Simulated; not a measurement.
# O2NiNa, B3LYP: a self-consistent calculation at fixed positions

Program: an electronic-structure code (development build), plane waves with its own PAW datasets. The cell is strained, with displaced atoms. It was generated, and needn't be a real material.

## Input

Lengths are in Å, energies in eV and positions fractional. Keys for the starting density, mixing and convergence are left out.

```yaml
crystal:
  lattice:
    - [-0.003422, 2.93217, 0.005057]
    - [2.722991, -1.469273, -0.005311]
    - [-0.718521, 1.457673, -5.352345]
  atoms:
    - { symbol: O, position: [0.194979, 0.74175, 0.238912], spin: 0.0 }
    - { symbol: O, position: [0.687361, 0.259365, 0.776929], spin: 0.0 }
    - { symbol: Ni, position: [0.011498, 0.034833, 0.033733], spin: 2.0 }
    - { symbol: Na, position: [0.469388, 0.396797, 0.460392], spin: 0.0 }
kpoints:
  mp_grid: { grid: [7, 7, 4], shift: [0, 0, 0] }
magnetization:
  spin_polarized: true
scf:
  occupations: { method: fermi_dirac }
hamiltonian:
  pseudopotentials: { kind: paw }
  xc: b3lyp
basis:
  ecutwfc: 420
```

## Result

- Free energy: -8473.0678 eV per cell, -2118.2670 eV per atom (its zero depends on the PAW datasets)
- Energy extrapolated to zero smearing: -8473.0675 eV per cell
- Valence electrons: 39
- k-points at the start of the run: 99
- Spin: collinear
- Total spin moment of the cell: about 1.0 μB

Electrons near each atom are the smooth valence density's integral over a sphere (radii in Å: O 0.95, Ni 1.38, Na 1.40). The spheres may overlap, only waves up to 11 Å⁻¹ are summed, and the values aren't ionic charges. The spin moments are the program's own, from other spheres that don't overlap.

| Atom | Electrons | Spin moment, μB |
|---|---|---|
| O 1 | 5.72 | 0.11 |
| O 2 | 5.50 | -0.41 |
| Ni 3 | 17.48 | 1.26 |
| Na 4 | 8.88 | 0.00 |

Long-wave Fourier components of the smooth valence density, as its integral over the cell times exp(-iG·r), in electrons:

| h k l | d, Å | Re | Im |
|---|---|---|---|
| 0 0 1 | 5.356 | 9.33 | -5.45 |
| 0 1 0 | 2.698 | 6.89 | -6.52 |
| 0 0 2 | 2.678 | 9.10 | -1.40 |
| 0 1 -1 | 2.548 | 10.1 | 1.96 |
| 1 -1 1 | 2.542 | 5.89 | 0.49 |
| 1 0 0 | 2.540 | 6.01 | -2.17 |
| 1 -1 0 | 2.474 | 10.4 | -3.74 |
| 1 0 1 | 2.466 | 9.84 | -3.24 |
| 0 1 1 | 2.291 | 21.1 | -0.63 |
| 1 0 -1 | 2.156 | 22.7 | 3.94 |
| 1 -1 2 | 2.153 | 22.5 | -1.04 |
| 0 1 -2 | 2.039 | 3.99 | 1.21 |
| 1 -1 -1 | 2.034 | 4.78 | 6.67 |
| 1 0 2 | 2.025 | 3.88 | -8.76 |

This state isn't known to be the ground state.
